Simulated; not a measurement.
# NiZrGe, r2SCAN: a self-consistent calculation at fixed positions

Program: an electronic-structure code (development build), plane waves with its own PAW datasets. The cell is a known structure type with other elements put in, then strained and with its atoms displaced. It was generated, and needn't be a real material.

## Input

Lengths are in Å, energies in eV and positions fractional. Keys for the starting density, mixing and convergence are left out.

```yaml
crystal:
  lattice:
    - [0.028921, 2.895086, 2.892702]
    - [2.822522, -0.012307, 2.933931]
    - [2.799131, 2.912924, 0.011083]
  atoms:
    - { symbol: Ni, position: [0.572294, 0.482721, 0.498692] }
    - { symbol: Zr, position: [0.305579, 0.240638, 0.230713] }
    - { symbol: Ge, position: [0.010739, 0.037419, 0.942171] }
kpoints:
  mp_grid: { grid: [6, 5, 5], shift: [0.5, 0.0, 0.0] }
magnetization:
  spin_polarized: false
scf:
  occupations: { method: fermi_dirac }
  lower_state_search: "off"
hamiltonian:
  pseudopotentials: { kind: paw }
  xc: r2scan
basis:
  ecutwfc: 500
```

## Result

- Free energy: -14341.7257 eV per cell, -4780.5752 eV per atom (its zero depends on the PAW datasets)
- Energy extrapolated to zero smearing: -14341.7004 eV per cell
- Valence electrons: 44
- k-points at the start of the run: 75
- Spin: not polarised

Electrons near each atom are the smooth valence density's integral over a sphere (radii in Å: Ni 1.38, Zr 1.40, Ge 1.40). The spheres may overlap, only waves up to 11 Å⁻¹ are summed, and the values aren't ionic charges.

| Atom | Electrons |
|---|---|
| Ni 1 | 17.99 |
| Zr 2 | 10.72 |
| Ge 3 | 13.56 |

Long-wave Fourier components of the smooth valence density, as the integral over the cell of the density times exp(-iG·r), in electrons:

| h k l | d, Å | Re | Im |
|---|---|---|---|
| 0 1 0 | 3.343 | -3.82 | -10.6 |
| 1 1 1 | 3.325 | -2.10 | 11.9 |
| 0 0 1 | 3.307 | -3.91 | -3.01 |
| 1 0 0 | 3.280 | -4.85 | -0.57 |
| 1 0 1 | 2.910 | 15.6 | -1.71 |
| 1 1 0 | 2.907 | 16.2 | -5.75 |
| 0 1 1 | 2.796 | 16.9 | 1.74 |
| 0 1 -1 | 2.067 | 20.3 | -3.36 |
| 2 1 1 | 2.046 | 17.8 | -9.27 |
| 1 2 1 | 2.034 | 21.0 | -4.07 |
| 1 1 2 | 2.018 | 19.9 | -0.54 |
| 1 -1 0 | 2.014 | 19.1 | -5.66 |
| 1 0 -1 | 1.997 | 18.7 | -9.09 |
| 1 2 0 | 1.761 | -2.94 | 1.11 |

This state isn't known to be the ground state. Spin polarisation was switched off, and a magnetic state may lie much lower.
